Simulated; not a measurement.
# S8Al4Li4, PBE: a self-consistent calculation at fixed positions

Program: an electronic-structure code (development build), plane waves with its own PAW datasets. The cell is a known structure type with other elements put in, then strained and with its atoms displaced. It was generated, and needn't be a real material.

## Input

Lengths are in Å, energies in eV and positions fractional. Keys for the starting density, mixing and convergence are left out.

```yaml
crystal:
  lattice:
    - [6.401008, 0.077969, -0.122346]
    - [0.094459, 7.942747, -0.12654]
    - [-0.11698, -0.099869, 6.226375]
  atoms:
    - { symbol: S, position: [0.051711, 0.108183, 0.630186] }
    - { symbol: S, position: [0.949744, 0.874503, 0.107103] }
    - { symbol: S, position: [0.447639, 0.602219, 0.124468] }
    - { symbol: S, position: [0.589039, 0.397242, 0.633567] }
    - { symbol: S, position: [0.39682, 0.125567, 0.108476] }
    - { symbol: S, position: [0.602729, 0.854142, 0.607829] }
    - { symbol: S, position: [0.107978, 0.653619, 0.585663] }
    - { symbol: S, position: [0.888306, 0.363385, 0.115541] }
    - { symbol: Al, position: [0.079328, 0.179742, 0.986874] }
    - { symbol: Al, position: [0.905262, 0.855393, 0.50436] }
    - { symbol: Al, position: [0.430979, 0.624421, 0.475987] }
    - { symbol: Al, position: [0.617982, 0.369233, 0.006976] }
    - { symbol: Li, position: [0.057917, 0.612054, 0.006826] }
    - { symbol: Li, position: [0.893842, 0.37803, 0.512561] }
    - { symbol: Li, position: [0.385226, 0.101069, 0.524094] }
    - { symbol: Li, position: [0.604076, 0.874614, 0.001682] }
kpoints:
  mp_grid: { grid: [3, 3, 3], shift: [0.5, 0.5, 0.5] }
magnetization:
  spin_polarized: false
scf:
  occupations: { method: fermi_dirac }
  lower_state_search: "off"
hamiltonian:
  pseudopotentials: { kind: paw }
  xc: pbe
basis:
  ecutwfc: 420
```

## Result

- Free energy: -10201.7421 eV per cell, -637.6089 eV per atom (its zero depends on the PAW datasets)
- Energy extrapolated to zero smearing: -10201.7421 eV per cell
- Valence electrons: 72
- k-points at the start of the run: 14
- Spin: not polarised

Electrons near each atom are the smooth valence density's integral over a sphere (radii in Å: S 1.32, Al 1.40, Li 1.40). The spheres may overlap, only waves up to 11 Å⁻¹ are summed, and the values aren't ionic charges.

| Atom | Electrons |
|---|---|
| S 1 | 5.48 |
| S 2 | 5.34 |
| S 3 | 5.51 |
| S 4 | 5.49 |
| S 5 | 5.41 |
| S 6 | 5.59 |
| S 7 | 5.57 |
| S 8 | 5.85 |
| Al 9 | 2.59 |
| Al 10 | 2.68 |
| Al 11 | 2.57 |
| Al 12 | 2.95 |
| Li 13 | 2.84 |
| Li 14 | 3.05 |
| Li 15 | 2.80 |
| Li 16 | 2.90 |

Long-wave Fourier components of the smooth valence density, as the integral over the cell of the density times exp(-iG·r), in electrons:

| h k l | d, Å | Re | Im |
|---|---|---|---|
| 0 1 0 | 7.938 | -0.74 | 1.19 |
| 1 0 0 | 6.396 | 0.81 | 2.30 |
| 0 0 1 | 6.221 | 0.18 | 0.22 |
| 1 1 0 | 5.038 | 1.77 | -2.48 |
| 0 1 -1 | 4.973 | -0.43 | -2.58 |
| 1 -1 0 | 4.925 | 1.02 | -1.83 |
| 0 1 1 | 4.824 | 0.00 | 0.09 |
| 1 0 -1 | 4.545 | 0.84 | 0.26 |
| 1 0 1 | 4.379 | -0.77 | 0.82 |
| 1 1 -1 | 4.013 | -1.48 | 0.62 |
| 0 2 0 | 3.969 | 0.00 | 0.53 |
| 1 -1 -1 | 3.879 | 1.22 | -0.79 |
| 1 -1 1 | 3.844 | 0.05 | 0.72 |
| 1 1 1 | 3.824 | -0.75 | 1.70 |

This state isn't known to be the ground state.
